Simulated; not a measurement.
# O7Zn2V2, revPBE: a self-consistent calculation at fixed positions

Program: an electronic-structure code (development build), plane waves with its own PAW datasets. The cell is strained, with displaced atoms. It was generated, and needn't be a real material.

## Input

Lengths are in Å, energies in eV and positions fractional. Keys for the starting density, mixing and convergence are left out.

```yaml
crystal:
  lattice:
    - [3.4980397, 4.26852394, -0.02300916]
    - [3.49267044, -4.26411345, -0.01114626]
    - [1.61467682, 0.00772128, -4.83013759]
  atoms:
    - { symbol: O, position: [0.40591435, 0.41387249, 0.79445323] }
    - { symbol: O, position: [0.58535556, 0.58223488, 0.20494434] }
    - { symbol: O, position: [0.36865241, 0.06329804, 0.29163395] }
    - { symbol: O, position: [0.93495296, 0.63032812, 0.71311276] }
    - { symbol: O, position: [0.64580807, 0.9402865, 0.70890722] }
    - { symbol: O, position: [0.06051281, 0.35944645, 0.28379189] }
    - { symbol: Zn, position: [0.32054589, 0.68272768, 0.49688817] }
    - { symbol: Zn, position: [0.67997479, 0.31579903, 0.49558614] }
    - { symbol: V, position: [0.22067292, 0.21996828, 0.09748682] }
    - { symbol: V, position: [0.78537413, 0.78797781, 0.9036775] }
    - { symbol: O, position: [0.99893781, 0.99915282, 0.00617109] }
kpoints:
  mp_grid: { grid: [4, 4, 4], shift: [0.0, 0.5, 0.0] }
magnetization:
  spin_polarized: false
scf:
  occupations: { method: cold, width: 0.0264 }
  lower_state_search: "off"
hamiltonian:
  pseudopotentials: { kind: paw }
  xc: revpbe
basis:
  ecutwfc: 420
```

## Result

- Free energy: -16461.8331 eV per cell, -1496.5303 eV per atom (its zero depends on the PAW datasets)
- Energy extrapolated to zero smearing: -16461.8331 eV per cell
- Valence electrons: 92
- k-points at the start of the run: 32
- Spin: not polarised

Electrons near each atom are the smooth valence density's integral over a sphere (radii in Å: O 0.95, Zn 1.40, V 1.40). The spheres may overlap, only waves up to 11 Å⁻¹ are summed, and the values aren't ionic charges.

| Atom | Electrons |
|---|---|
| O 1 | 5.78 |
| O 2 | 5.76 |
| O 3 | 5.79 |
| O 4 | 5.77 |
| O 5 | 5.84 |
| O 6 | 5.84 |
| Zn 7 | 11.16 |
| Zn 8 | 11.14 |
| V 9 | 15.61 |
| V 10 | 15.49 |
| O 11 | 5.83 |

Long-wave Fourier components of the smooth valence density, as the integral over the cell of the density times exp(-iG·r), in electrons:

| h k l | d, Å | Re | Im |
|---|---|---|---|
| 1 0 0 | 5.231 | -5.17 | 0.18 |
| 0 1 0 | 5.229 | -4.87 | -0.58 |
| 0 0 1 | 4.822 | 0.30 | -0.77 |
| 1 -1 0 | 4.266 | 16.5 | 0.51 |
| 1 0 1 | 4.108 | -3.34 | 0.45 |
| 0 1 1 | 4.098 | -4.47 | 0.08 |
| 1 1 0 | 3.310 | -6.26 | 1.06 |
| 1 1 1 | 3.262 | -40.8 | -0.06 |
| 1 -1 1 | 3.200 | 33.4 | 0.31 |
| 1 -1 -1 | 3.191 | 34.2 | -0.04 |
| 0 1 -1 | 3.169 | 26.7 | -0.08 |
| 1 0 -1 | 3.165 | 27.2 | -0.71 |
| 2 0 0 | 2.615 | -11.6 | 1.08 |
| 0 2 0 | 2.615 | -11.1 | 0.51 |

This state isn't known to be the ground state.
